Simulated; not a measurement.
# Mg2Pt4Nd4, a composed functional: a self-consistent calculation at fixed positions

Program: an electronic-structure code (development build), plane waves with its own PAW datasets. The cell is a known structure type with other elements put in, then strained and with its atoms displaced. It was generated, and needn't be a real material.

## Input

Lengths are in Å, energies in eV and positions fractional. Keys for the starting density, mixing and convergence are left out.

```yaml
crystal:
  lattice:
    - [7.751963, 0.171008, 0.004706]
    - [0.171008, 7.803196, 0.087193]
    - [0.002348, 0.043513, 3.954496]
  atoms:
    - { symbol: Mg, position: [0.003302, 0.99441, 0.00466] }
    - { symbol: Mg, position: [0.506406, 0.502621, 0.985707] }
    - { symbol: Pt, position: [0.366213, 0.859609, 0.003852] }
    - { symbol: Pt, position: [0.129109, 0.378175, 0.009703] }
    - { symbol: Pt, position: [0.629827, 0.140559, 0.005097] }
    - { symbol: Pt, position: [0.868255, 0.630788, 0.00267] }
    - { symbol: Nd, position: [0.163771, 0.662103, 0.495928] }
    - { symbol: Nd, position: [0.331214, 0.164952, 0.507331] }
    - { symbol: Nd, position: [0.837949, 0.333186, 0.509821] }
    - { symbol: Nd, position: [0.667648, 0.830174, 0.494265] }
kpoints:
  mp_grid: { grid: [3, 3, 5], shift: [0.0, 0.5, 0.5] }
magnetization:
  spin_polarized: false
scf:
  occupations: { method: fermi_dirac, width: 0.1461 }
  lower_state_search: "off"
hamiltonian:
  pseudopotentials: { kind: paw }
  xc: { exchange: pbe, correlation: vwn5 }
basis:
  ecutwfc: 420
```

## Result

- Free energy: -83940.0263 eV per cell, -8394.0026 eV per atom (its zero depends on the PAW datasets)
- Energy extrapolated to zero smearing: -83938.0051 eV per cell
- Valence electrons: 148
- k-points at the start of the run: 23
- Spin: not polarised

Electrons near each atom are the smooth valence density's integral over a sphere (radii in Å: Mg 1.40, Pt 1.40, Nd 1.40). The spheres may overlap, only waves up to 11 Å⁻¹ are summed, and the values aren't ionic charges.

| Atom | Electrons |
|---|---|
| Mg 1 | 8.90 |
| Mg 2 | 8.91 |
| Pt 3 | 17.04 |
| Pt 4 | 17.09 |
| Pt 5 | 17.03 |
| Pt 6 | 17.10 |
| Nd 7 | 11.61 |
| Nd 8 | 11.59 |
| Nd 9 | 11.60 |
| Nd 10 | 11.60 |

Long-wave Fourier components of the smooth valence density, as its integral over the cell times exp(-iG·r), in electrons:

| h k l | d, Å | Re | Im |
|---|---|---|---|
| 0 1 0 | 7.796 | -2.58 | 1.13 |
| 1 0 0 | 7.746 | 0.91 | -0.02 |
| 1 1 0 | 5.620 | -20.7 | -0.02 |
| 1 -1 0 | 5.378 | -22.3 | -0.75 |
| 0 0 1 | 3.954 | 34.8 | -0.93 |
| 0 2 0 | 3.898 | -6.91 | -0.18 |
| 2 0 0 | 3.873 | -5.20 | -1.04 |
| 0 1 1 | 3.558 | -0.66 | 0.12 |
| 1 2 0 | 3.545 | 15.7 | -0.34 |
| 2 1 0 | 3.531 | -13.7 | 0.61 |
| 1 0 1 | 3.522 | -0.68 | -0.81 |
| 1 0 -1 | 3.521 | 0.09 | 1.16 |
| 0 1 -1 | 3.495 | -2.04 | 1.62 |
| 1 -2 0 | 3.422 | -9.57 | -2.70 |

This state isn't known to be the ground state.
